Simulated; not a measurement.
# EuCo2Mo9, LDA: a self-consistent calculation at fixed positions

Program: an electronic-structure code (development build), plane waves with its own PAW datasets. The cell is a known structure type with other elements put in, at an estimated volume. It was generated, and needn't be a real material.

## Input

Lengths are in Å, energies in eV and positions fractional. Keys for the starting density, mixing and convergence are left out.

```yaml
crystal:
  lattice:
    - [8.038314, 0.0, 0.0]
    - [-4.019157, 6.961385, 0.0]
    - [0.0, 0.0, 3.983897]
  atoms:
    - { symbol: Eu, position: [0.0, 0.0, 0.0] }
    - { symbol: Co, position: [0.3333, 0.6667, 0.0] }
    - { symbol: Co, position: [0.6666, 0.3333, 0.0] }
    - { symbol: Mo, position: [0.5, 0.0, 0.0] }
    - { symbol: Mo, position: [0.5, 0.5, 0.0] }
    - { symbol: Mo, position: [0.0, 0.5, 0.0] }
    - { symbol: Mo, position: [0.21273, 0.42546, 0.5] }
    - { symbol: Mo, position: [0.78727, 0.21273, 0.5] }
    - { symbol: Mo, position: [0.57454, 0.78727, 0.5] }
    - { symbol: Mo, position: [0.78727, 0.57454, 0.5] }
    - { symbol: Mo, position: [0.21273, 0.78727, 0.5] }
    - { symbol: Mo, position: [0.42546, 0.21273, 0.5] }
kpoints:
  mp_grid: { grid: [3, 3, 5], shift: [0.0, 0.0, 0.5] }
magnetization:
  spin_polarized: false
scf:
  occupations: { method: fermi_dirac }
  lower_state_search: "off"
hamiltonian:
  pseudopotentials: { kind: paw }
  xc: lda
basis:
  ecutwfc: 420
```

## Result

- Free energy: -62263.3343 eV per cell, -5188.6112 eV per atom (its zero depends on the PAW datasets)
- Energy extrapolated to zero smearing: -62262.6668 eV per cell
- Valence electrons: 177
- k-points at the start of the run: 12
- Spin: not polarised

Electrons near each atom are the smooth valence density's integral over a sphere (radii in Å: Eu 1.40, Co 1.39, Mo 1.40). The spheres may overlap, only waves up to 11 Å⁻¹ are summed, and the values aren't ionic charges.

| Atom | Electrons |
|---|---|
| Eu 1 | 14.61 |
| Co 2 | 17.64 |
| Co 3 | 17.64 |
| Mo 4 | 12.80 |
| Mo 5 | 12.80 |
| Mo 6 | 12.80 |
| Mo 7 | 12.59 |
| Mo 8 | 12.59 |
| Mo 9 | 12.59 |
| Mo 10 | 12.59 |
| Mo 11 | 12.59 |
| Mo 12 | 12.59 |

Long-wave Fourier components of the smooth valence density, as its integral over the cell times exp(-iG·r), in electrons:

| h k l | d, Å | Re | Im |
|---|---|---|---|
| 0 1 0 | 6.961 | -24.1 | 0.00 |
| 1 0 0 | 6.961 | -24.1 | -0.01 |
| 1 -1 0 | 6.961 | -24.1 | -0.01 |
| 1 1 0 | 4.019 | 24.8 | 0.01 |
| 1 -2 0 | 4.019 | 24.8 | 0.01 |
| 2 -1 0 | 4.019 | 24.8 | 0.02 |
| 0 0 1 | 3.984 | 10.9 | 0.00 |
| 0 2 0 | 3.481 | 2.81 | 0.00 |
| 2 0 0 | 3.481 | 2.83 | -0.01 |
| 2 -2 0 | 3.481 | 2.83 | -0.01 |
| 0 1 1 | 3.458 | -3.96 | 0.00 |
| 0 1 -1 | 3.458 | -3.96 | 0.00 |
| 1 0 1 | 3.458 | -3.97 | 0.00 |
| 1 0 -1 | 3.458 | -3.97 | 0.00 |

This state isn't known to be the ground state.
